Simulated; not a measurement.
# Na4O8Cr2, PBE: a self-consistent calculation at fixed positions

Program: an electronic-structure code (development build), plane waves with its own PAW datasets. The cell is disordered. It was generated, and needn't be a real material.

## Input

Lengths are in Å, energies in eV and positions fractional. Keys for the starting density, mixing and convergence are left out.

```yaml
crystal:
  lattice:
    - [6.172011, -0.18026, 0.017192]
    - [0.350059, 5.647152, 1.621655]
    - [0.734747, 1.030025, 6.186949]
  atoms:
    - { symbol: Na, position: [0.109368, 0.069218, 0.39565] }
    - { symbol: Na, position: [0.542799, 0.891092, 0.160551] }
    - { symbol: O, position: [0.333792, 0.442572, 0.319676] }
    - { symbol: O, position: [0.470002, 0.287117, 0.662412] }
    - { symbol: O, position: [0.742858, 0.557254, 0.933094] }
    - { symbol: O, position: [0.170421, 0.31882, 0.606124] }
    - { symbol: O, position: [0.338868, 0.589035, 0.520955] }
    - { symbol: O, position: [0.175406, 0.513264, 0.943033] }
    - { symbol: O, position: [0.315061, 0.239922, 0.955656] }
    - { symbol: O, position: [0.973336, 0.748433, 0.914202] }
    - { symbol: Na, position: [0.842784, 0.57914, 0.528698] }
    - { symbol: Na, position: [0.464957, 0.833044, 0.716197] }
    - { symbol: Cr, position: [0.671938, 0.273754, 0.315201] }
    - { symbol: Cr, position: [0.95354, 0.167618, 0.954735] }
kpoints:
  mp_grid: { grid: [3, 4, 3], shift: [0.5, 0.0, 0.5] }
magnetization:
  spin_polarized: false
scf:
  occupations: { method: fermi_dirac }
  lower_state_search: "off"
hamiltonian:
  pseudopotentials: { kind: paw }
  xc: pbe
basis:
  ecutwfc: 420
```

## Result

- Free energy: -17212.0325 eV per cell, -1229.4309 eV per atom (its zero depends on the PAW datasets)
- Energy extrapolated to zero smearing: -17211.7316 eV per cell
- Valence electrons: 112
- k-points at the start of the run: 19
- Spin: not polarised

Electrons near each atom are the smooth valence density's integral over a sphere (radii in Å: Na 1.40, O 0.95, Cr 1.40). The spheres may overlap, only waves up to 11 Å⁻¹ are summed, and the values aren't ionic charges.

| Atom | Electrons |
|---|---|
| Na 1 | 8.32 |
| Na 2 | 8.33 |
| O 3 | 5.35 |
| O 4 | 5.35 |
| O 5 | 5.38 |
| O 6 | 5.40 |
| O 7 | 5.37 |
| O 8 | 5.32 |
| O 9 | 5.36 |
| O 10 | 5.32 |
| Na 11 | 8.28 |
| Na 12 | 8.31 |
| Cr 13 | 12.83 |
| Cr 14 | 12.75 |

Long-wave Fourier components of the smooth valence density, as its integral over the cell times exp(-iG·r), in electrons:

| h k l | d, Å | Re | Im |
|---|---|---|---|
| 1 0 0 | 6.133 | -1.97 | -2.53 |
| 0 0 1 | 5.656 | 0.59 | 2.16 |
| 0 1 0 | 5.303 | -9.06 | -16.9 |
| 0 1 1 | 5.133 | -0.40 | -4.96 |
| 1 0 1 | 4.410 | 18.3 | 11.0 |
| 1 1 1 | 4.106 | -1.31 | -13.7 |
| 1 -1 0 | 4.051 | 4.46 | 6.44 |
| 1 1 0 | 3.974 | -2.52 | -5.52 |
| 1 0 -1 | 3.945 | 2.18 | -0.94 |
| 1 -1 -1 | 3.786 | 0.43 | 4.94 |
| 0 1 -1 | 3.233 | 16.3 | 6.46 |
| 0 1 2 | 3.118 | 1.21 | -3.46 |
| 2 0 0 | 3.067 | 5.02 | 2.55 |
| 1 -1 1 | 2.953 | -2.40 | 12.2 |

This state isn't known to be the ground state.
